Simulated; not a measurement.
# Fe4Cr2Ga2Si2Cl2Be, a composed functional: a self-consistent calculation at fixed positions

Program: an electronic-structure code (development build), plane waves with its own PAW datasets. The cell is a stack of two films. It was generated, and needn't be a real material.

## Input

Lengths are in Å, energies in eV and positions fractional. Keys for the starting density, mixing and convergence are left out.

```yaml
crystal:
  lattice:
    - [4.195529, -0.004374, 0.045031]
    - [-0.006211, 5.442775, 0.001315]
    - [0.09969, 0.00205, 8.658869]
  atoms:
    - { symbol: Fe, position: [0.064557, 0.302845, 0.119853], spin: 4.0 }
    - { symbol: Fe, position: [0.524073, 0.793085, 0.34085], spin: -4.0 }
    - { symbol: Fe, position: [0.005264, 0.775872, 0.125178], spin: 4.0 }
    - { symbol: Fe, position: [0.580713, 0.248946, 0.343618], spin: -4.0 }
    - { symbol: Cr, position: [0.523133, 0.004125, 0.091315], spin: 3.0 }
    - { symbol: Cr, position: [0.089786, 0.54721, 0.361098], spin: -3.0 }
    - { symbol: Ga, position: [0.514848, 0.506994, 0.128369] }
    - { symbol: Ga, position: [0.018993, 0.015715, 0.347565] }
    - { symbol: Si, position: [0.001237, 0.398186, 0.890341] }
    - { symbol: Si, position: [0.99299, 0.979604, 0.86599] }
    - { symbol: Cl, position: [0.014284, 0.706052, 0.608705] }
    - { symbol: Cl, position: [0.535353, 0.189902, 0.677157] }
    - { symbol: Be, position: [0.523839, 0.647109, 0.873337] }
kpoints:
  mp_grid: { grid: [4, 4, 2], shift: [0.5, 0.0, 0.0] }
magnetization:
  spin_polarized: true
scf:
  occupations: { method: gaussian, width: 0.1356 }
hamiltonian:
  pseudopotentials: { kind: paw }
  xc: { exchange: rpbe, correlation: pbe }
basis:
  ecutwfc: 420
```

## Result

- Free energy: -35815.6214 eV per cell, -2755.0478 eV per atom (its zero depends on the PAW datasets)
- Energy extrapolated to zero smearing: -35815.5730 eV per cell
- Valence electrons: 142
- k-points at the start of the run: 16
- Spin: collinear
- Total spin moment of the cell: about -1.8 μB

Electrons near each atom are the smooth valence density's integral over a sphere (radii in Å: Fe 1.40, Cr 1.40, Ga 1.40, Si 1.40, Cl 1.28, Be 1.31). The spheres may overlap, only waves up to 11 Å⁻¹ are summed, and the values aren't ionic charges. The spin moments are the program's own, from other spheres that don't overlap.

| Atom | Electrons | Spin moment, μB |
|---|---|---|
| Fe 1 | 16.37 | -0.87 |
| Fe 2 | 15.96 | -1.97 |
| Fe 3 | 16.04 | -1.71 |
| Fe 4 | 15.79 | -1.98 |
| Cr 5 | 13.47 | 2.28 |
| Cr 6 | 13.65 | 2.13 |
| Ga 7 | 12.75 | 0.01 |
| Ga 8 | 12.59 | 0.03 |
| Si 9 | 3.58 | -0.01 |
| Si 10 | 3.22 | -0.01 |
| Cl 11 | 6.23 | 0.00 |
| Cl 12 | 6.15 | -0.02 |
| Be 13 | 1.57 | -0.07 |

Long-wave Fourier components of the smooth valence density, as its integral over the cell times exp(-iG·r), in electrons:

| h k l | d, Å | Re | Im |
|---|---|---|---|
| 0 0 1 | 8.657 | 7.55 | -67.3 |
| 0 1 0 | 5.443 | 2.31 | 2.52 |
| 0 1 1 | 4.609 | 2.74 | -2.49 |
| 0 1 -1 | 4.607 | -4.48 | -3.27 |
| 0 0 2 | 4.329 | -13.3 | -5.87 |
| 1 0 0 | 4.195 | 2.35 | -1.00 |
| 1 0 1 | 3.808 | 2.07 | -0.78 |
| 1 0 -1 | 3.742 | 5.26 | -3.52 |
| 0 1 2 | 3.389 | -0.06 | 6.48 |
| 0 1 -2 | 3.387 | -0.34 | -3.21 |
| 1 -1 0 | 3.326 | -8.31 | -1.07 |
| 1 1 0 | 3.319 | -3.31 | 15.0 |
| 1 -1 1 | 3.123 | 14.5 | 3.83 |
| 1 1 1 | 3.118 | -5.72 | -7.92 |

This state isn't known to be the ground state.
